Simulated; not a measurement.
# SiBeO4Li2, r2SCAN: a self-consistent calculation at fixed positions

Program: an electronic-structure code (development build), plane waves with its own PAW datasets. The cell is a known structure type with other elements put in, then strained and with its atoms displaced. It was generated, and needn't be a real material.

## Input

Lengths are in Å, energies in eV and positions fractional. Keys for the starting density, mixing and convergence are left out.

```yaml
crystal:
  lattice:
    - [-2.348752, 2.187364, 3.117949]
    - [2.200656, -2.212402, 3.022192]
    - [2.454389, 2.318038, -3.137431]
  atoms:
    - { symbol: Si, position: [0.968455, 0.006965, 0.989189] }
    - { symbol: Be, position: [0.494362, 0.500561, 0.983883] }
    - { symbol: O, position: [0.302885, 0.31583, 0.355709] }
    - { symbol: O, position: [0.679814, 0.072914, 0.01774] }
    - { symbol: O, position: [0.943507, 0.914197, 0.591634] }
    - { symbol: O, position: [0.027107, 0.674164, 0.00463] }
    - { symbol: Li, position: [0.785695, 0.216404, 0.49507] }
    - { symbol: Li, position: [0.216837, 0.76891, 0.502065] }
kpoints:
  mp_grid: { grid: [5, 5, 5], shift: [0.5, 0.0, 0.0] }
magnetization:
  spin_polarized: false
scf:
  occupations: { method: fermi_dirac }
  lower_state_search: "off"
hamiltonian:
  pseudopotentials: { kind: paw }
  xc: r2scan
basis:
  ecutwfc: 500
```

## Result

- Free energy: -3420.3804 eV per cell, -427.5475 eV per atom (its zero depends on the PAW datasets)
- Energy extrapolated to zero smearing: -3420.3804 eV per cell
- Valence electrons: 36
- k-points at the start of the run: 63
- Spin: not polarised

Electrons near each atom are the smooth valence density's integral over a sphere (radii in Å: Si 1.40, Be 1.31, O 0.95, Li 1.40). The spheres may overlap, only waves up to 11 Å⁻¹ are summed, and the values aren't ionic charges.

| Atom | Electrons |
|---|---|
| Si 1 | 10.34 |
| Be 2 | 1.15 |
| O 3 | 6.02 |
| O 4 | 6.11 |
| O 5 | 5.98 |
| O 6 | 5.99 |
| Li 7 | 5.17 |
| Li 8 | 5.73 |

Long-wave Fourier components of the smooth valence density, as the integral over the cell of the density times exp(-iG·r), in electrons:

| h k l | d, Å | Re | Im |
|---|---|---|---|
| 1 0 -1 | 3.794 | 4.23 | 1.50 |
| 0 1 -1 | 3.641 | 5.38 | -0.71 |
| 0 1 0 | 3.621 | 6.15 | 0.19 |
| 1 0 0 | 3.618 | 7.76 | 0.94 |
| 0 0 1 | 3.310 | 0.19 | -1.85 |
| 1 -1 0 | 3.162 | 0.59 | -0.88 |
| 1 1 -1 | 3.067 | -5.36 | -0.28 |
| 1 -1 -1 | 2.324 | -7.90 | 0.18 |
| 1 1 -2 | 2.296 | 3.09 | 12.6 |
| 1 -1 1 | 2.251 | -6.02 | -0.87 |
| 2 0 -1 | 2.233 | 3.67 | -11.1 |
| 1 1 0 | 2.207 | 2.18 | 12.2 |
| 0 2 -1 | 2.171 | 3.56 | -12.1 |
| 1 0 -2 | 2.020 | -0.34 | 7.13 |

This state isn't known to be the ground state.
